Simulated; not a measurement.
# I2O8Rb2, a composed functional: a self-consistent calculation at fixed positions

Program: an electronic-structure code (development build), plane waves with its own PAW datasets. The cell is strained, with displaced atoms. It was generated, and needn't be a real material.

## Input

Lengths are in Å, energies in eV and positions fractional. Keys for the starting density, mixing and convergence are left out.

```yaml
crystal:
  lattice:
    - [0.026806, 6.119277, -0.0633]
    - [6.000109, 0.026806, 0.106391]
    - [2.896264, 3.142769, -6.637611]
  atoms:
    - { symbol: I, position: [0.875365, 0.62577, 0.750102] }
    - { symbol: I, position: [0.136039, 0.379935, 0.2432] }
    - { symbol: O, position: [0.257974, 0.17408, 0.403769] }
    - { symbol: O, position: [0.678859, 0.335816, 0.900647] }
    - { symbol: O, position: [0.837484, 0.415158, 0.403241] }
    - { symbol: O, position: [0.91628, 0.758605, 0.89837] }
    - { symbol: O, position: [0.745769, 0.825035, 0.597333] }
    - { symbol: O, position: [0.323247, 0.66762, 0.092769] }
    - { symbol: O, position: [0.172026, 0.583104, 0.588381] }
    - { symbol: O, position: [0.077372, 0.239186, 0.095684] }
    - { symbol: Rb, position: [0.374098, 0.126661, 0.749491] }
    - { symbol: Rb, position: [0.619583, 0.87544, 0.251471] }
kpoints:
  mp_grid: { grid: [3, 3, 3], shift: [0.0, 0.5, 0.0] }
magnetization:
  spin_polarized: false
scf:
  occupations: { method: fermi_dirac }
  lower_state_search: "off"
hamiltonian:
  pseudopotentials: { kind: paw }
  xc: { exchange: r2scan, correlation: pbe }
basis:
  ecutwfc: 500
```

## Result

- Free energy: -26147.2936 eV per cell, -2178.9411 eV per atom (its zero depends on the PAW datasets)
- Energy extrapolated to zero smearing: -26147.2936 eV per cell
- Valence electrons: 100
- k-points at the start of the run: 14
- Spin: not polarised

Electrons near each atom are the smooth valence density's integral over a sphere (radii in Å: I 1.40, O 0.95, Rb 1.40). The spheres may overlap, only waves up to 11 Å⁻¹ are summed, and the values aren't ionic charges.

| Atom | Electrons |
|---|---|
| I 1 | 16.60 |
| I 2 | 16.44 |
| O 3 | 5.69 |
| O 4 | 5.71 |
| O 5 | 5.71 |
| O 6 | 5.82 |
| O 7 | 5.72 |
| O 8 | 5.74 |
| O 9 | 5.70 |
| O 10 | 5.72 |
| Rb 11 | 7.46 |
| Rb 12 | 7.46 |

Long-wave Fourier components of the smooth valence density, as the integral over the cell of the density times exp(-iG·r), in electrons:

| h k l | d, Å | Re | Im |
|---|---|---|---|
| 0 0 1 | 6.655 | 0.27 | 0.17 |
| 1 0 1 | 5.604 | -20.4 | 0.57 |
| 0 1 0 | 5.542 | -19.6 | 0.29 |
| 1 0 0 | 5.515 | 19.0 | -0.77 |
| 0 1 1 | 5.396 | -19.9 | -0.15 |
| 1 1 1 | 4.303 | -0.23 | -0.49 |
| 1 -1 0 | 4.263 | 0.24 | 0.23 |
| 1 -1 1 | 3.656 | 36.6 | 0.75 |
| 1 1 0 | 3.631 | -35.8 | 0.84 |
| 0 1 -1 | 3.629 | 16.3 | -0.55 |
| 1 0 2 | 3.628 | -16.9 | -0.76 |
| 1 1 2 | 3.596 | 36.6 | -0.46 |
| 1 0 -1 | 3.556 | 17.7 | -0.67 |
| 1 -1 -1 | 3.526 | -35.9 | 0.12 |

This state isn't known to be the ground state.
